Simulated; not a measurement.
# Sc2Ge2Au2, HSE06: a self-consistent calculation at fixed positions

Program: an electronic-structure code (development build), plane waves with its own PAW datasets. The cell is strained, with displaced atoms. It was generated, and needn't be a real material.

## Input

Lengths are in Å, energies in eV and positions fractional. Keys for the starting density, mixing and convergence are left out.

```yaml
crystal:
  lattice:
    - [2.155166, 3.730569, -0.000732]
    - [-2.131919, 3.717148, -0.026267]
    - [0.040576, -0.02477, 6.865262]
  atoms:
    - { symbol: Sc, position: [0.970475, 0.993705, 0.986856] }
    - { symbol: Sc, position: [0.002222, 0.019946, 0.493028] }
    - { symbol: Ge, position: [0.321882, 0.330761, 0.297261] }
    - { symbol: Ge, position: [0.698249, 0.627581, 0.801384] }
    - { symbol: Au, position: [0.299954, 0.36722, 0.701089] }
    - { symbol: Au, position: [0.655648, 0.628844, 0.206821] }
kpoints:
  mp_grid: { grid: [3, 3, 2], shift: [0, 0, 0] }
magnetization:
  spin_polarized: false
scf:
  occupations: { method: fermi_dirac }
hamiltonian:
  pseudopotentials: { kind: paw }
  xc: hse06
basis:
  ecutwfc: 420
```

## Result

The hybrid ran on the mesh above. Its free energy and density were then corrected to a 5×5×3 mesh, by adding the change that a PBE run showed between the two meshes.

- Free energy: -39172.2737 eV per cell, -6528.7123 eV per atom (its zero depends on the PAW datasets)
- Valence electrons: 88
- k-points at the start of the run: 10
- Spin: not polarised

Electrons near each atom are the smooth valence density's integral over a sphere (radii in Å: Sc 1.40, Ge 1.40, Au 1.40). The spheres may overlap, only waves up to 11 Å⁻¹ are summed, and the values aren't ionic charges.

| Atom | Electrons |
|---|---|
| Sc 1 | 9.50 |
| Sc 2 | 9.47 |
| Ge 3 | 13.25 |
| Ge 4 | 13.32 |
| Au 5 | 18.15 |
| Au 6 | 18.16 |

Long-wave Fourier components of the smooth valence density, as the integral over the cell of the density times exp(-iG·r), in electrons:

| h k l | d, Å | Re | Im |
|---|---|---|---|
| 0 0 1 | 6.865 | -0.30 | 0.10 |
| 1 0 0 | 3.725 | -5.52 | 0.11 |
| 1 1 0 | 3.724 | -6.54 | -1.66 |
| 0 1 0 | 3.705 | -16.8 | -2.55 |
| 0 0 2 | 3.432 | -24.9 | -0.34 |
| 1 0 1 | 3.284 | 2.95 | 18.1 |
| 1 1 -1 | 3.283 | 7.28 | -7.53 |
| 0 1 -1 | 3.280 | -2.75 | 12.7 |
| 1 0 -1 | 3.265 | -4.05 | 9.04 |
| 1 1 1 | 3.263 | -4.63 | -11.4 |
| 0 1 1 | 3.242 | 1.59 | 9.84 |
| 0 1 -2 | 2.536 | 30.0 | -1.93 |
| 1 1 -2 | 2.533 | 22.9 | 2.00 |
| 1 0 2 | 2.533 | 21.0 | 3.53 |

This state isn't known to be the ground state.
